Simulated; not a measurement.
# TaF3, PBE: a self-consistent calculation at fixed positions

Program: an electronic-structure code (development build), plane waves with its own PAW datasets. The cell matches entry 2311073 of the Crystallography Open Database, at 1.036 times its volume per atom.

## Input

Lengths are in Å, energies in eV and positions fractional. Keys for the starting density, mixing and convergence are left out.

```yaml
crystal:
  lattice:
    - [3.947164, 0.0, 0.0]
    - [0.0, 3.947164, 0.0]
    - [0.0, 0.0, 3.947164]
  atoms:
    - { symbol: Ta, position: [0.0, 0.0, 0.0] }
    - { symbol: F, position: [0.5, 0.0, 0.0] }
    - { symbol: F, position: [0.0, 0.5, 0.0] }
    - { symbol: F, position: [0.0, 0.0, 0.5] }
kpoints:
  mp_grid: { grid: [5, 5, 5], shift: [0.0, 0.0, 0.0] }
magnetization:
  spin_polarized: false
scf:
  occupations: { method: fermi_dirac }
  lower_state_search: "off"
hamiltonian:
  pseudopotentials: { kind: paw }
  xc: pbe
basis:
  ecutwfc: 420
```

## Result

- Free energy: -12358.1471 eV per cell, -3089.5368 eV per atom (its zero depends on the PAW datasets)
- Energy extrapolated to zero smearing: -12358.1052 eV per cell
- Valence electrons: 34
- k-points at the start of the run: 10
- Spin: not polarised

Electrons near each atom are the smooth valence density's integral over a sphere (radii in Å: Ta 1.40, F 0.96). The spheres may overlap, only waves up to 11 Å⁻¹ are summed, and the values aren't ionic charges.

| Atom | Electrons |
|---|---|
| Ta 1 | 12.05 |
| F 2 | 6.82 |
| F 3 | 6.82 |
| F 4 | 6.82 |

Long-wave Fourier components of the smooth valence density, as its integral over the cell times exp(-iG·r), in electrons:

| h k l | d, Å | Re | Im |
|---|---|---|---|
| 0 0 1 | 3.947 | 14.5 | 0.00 |
| 0 1 0 | 3.947 | 14.5 | 0.00 |
| 1 0 0 | 3.947 | 14.5 | 0.00 |
| 0 1 1 | 2.791 | 0.83 | 0.00 |
| 0 1 -1 | 2.791 | 0.83 | 0.00 |
| 1 0 1 | 2.791 | 0.83 | 0.00 |
| 1 0 -1 | 2.791 | 0.83 | 0.00 |
| 1 1 0 | 2.791 | 0.83 | 0.00 |
| 1 -1 0 | 2.791 | 0.83 | 0.00 |
| 1 1 1 | 2.279 | -9.00 | 0.00 |
| 1 1 -1 | 2.279 | -9.00 | 0.00 |
| 1 -1 1 | 2.279 | -9.00 | 0.00 |
| 1 -1 -1 | 2.279 | -9.00 | 0.00 |
| 0 0 2 | 1.974 | 15.3 | 0.00 |

This state isn't known to be the ground state.
